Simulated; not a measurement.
# Ge2HgAu4, revPBE: a self-consistent calculation at fixed positions

Program: an electronic-structure code (development build), plane waves with its own PAW datasets. The cell is a known structure type with other elements put in, at an estimated volume, with no exact symmetry. It was generated, and needn't be a real material.

## Input

Lengths are in Å, energies in eV and positions fractional. Keys for the starting density, mixing and convergence are left out.

```yaml
crystal:
  lattice:
    - [0.07693372, 5.35437558, 0.12362473]
    - [5.59938956, 0.07693372, -0.08501193]
    - [2.92316062, 2.59204985, -5.4668817]
  atoms:
    - { symbol: Ge, position: [0.740748, 0.244468, 0.507964] }
    - { symbol: Hg, position: [0.000694, 0.023187, 0.996304] }
    - { symbol: Au, position: [0.373931, 0.425942, 0.723978] }
    - { symbol: Au, position: [0.598631, 0.103155, 0.25632] }
    - { symbol: Au, position: [0.914185, 0.862904, 0.7384] }
    - { symbol: Au, position: [0.119512, 0.631794, 0.270757] }
    - { symbol: Ge, position: [0.510954, 0.49706, 0.00712] }
kpoints:
  mp_grid: { grid: [4, 4, 4], shift: [0.5, 0.0, 0.0] }
magnetization:
  spin_polarized: false
scf:
  occupations: { method: gaussian, width: 0.0346 }
  lower_state_search: "off"
hamiltonian:
  pseudopotentials: { kind: paw }
  xc: revpbe
basis:
  ecutwfc: 420
```

## Result

- Free energy: -75055.6205 eV per cell, -10722.2315 eV per atom (its zero depends on the PAW datasets)
- Energy extrapolated to zero smearing: -75055.6190 eV per cell
- Valence electrons: 124
- k-points at the start of the run: 32
- Spin: not polarised

Electrons near each atom are the smooth valence density's integral over a sphere (radii in Å: Ge 1.40, Hg 1.40, Au 1.40). The spheres may overlap, only waves up to 11 Å⁻¹ are summed, and the values aren't ionic charges.

| Atom | Electrons |
|---|---|
| Ge 1 | 13.07 |
| Hg 2 | 19.11 |
| Au 3 | 17.95 |
| Au 4 | 18.10 |
| Au 5 | 17.98 |
| Au 6 | 17.98 |
| Ge 7 | 13.23 |

Long-wave Fourier components of the smooth valence density, as its integral over the cell times exp(-iG·r), in electrons:

| h k l | d, Å | Re | Im |
|---|---|---|---|
| 0 0 1 | 5.480 | 10.5 | 0.36 |
| 0 1 1 | 5.049 | 4.27 | 3.72 |
| 0 1 0 | 4.921 | 2.97 | -7.53 |
| 1 0 0 | 4.897 | 5.14 | 7.86 |
| 1 0 1 | 4.721 | 5.97 | -4.00 |
| 1 1 1 | 3.924 | 14.4 | 1.81 |
| 1 -1 0 | 3.811 | 13.2 | -0.55 |
| 1 -1 -1 | 3.212 | 33.6 | -46.3 |
| 1 1 0 | 3.208 | 35.2 | 46.6 |
| 1 1 2 | 3.173 | 32.0 | -51.1 |
| 0 1 2 | 3.104 | 1.02 | -14.5 |
| 1 0 -1 | 3.084 | 2.84 | -11.0 |
| 1 -1 1 | 3.052 | 29.8 | 46.3 |
| 0 1 -1 | 3.016 | 5.99 | 10.3 |

This state isn't known to be the ground state.
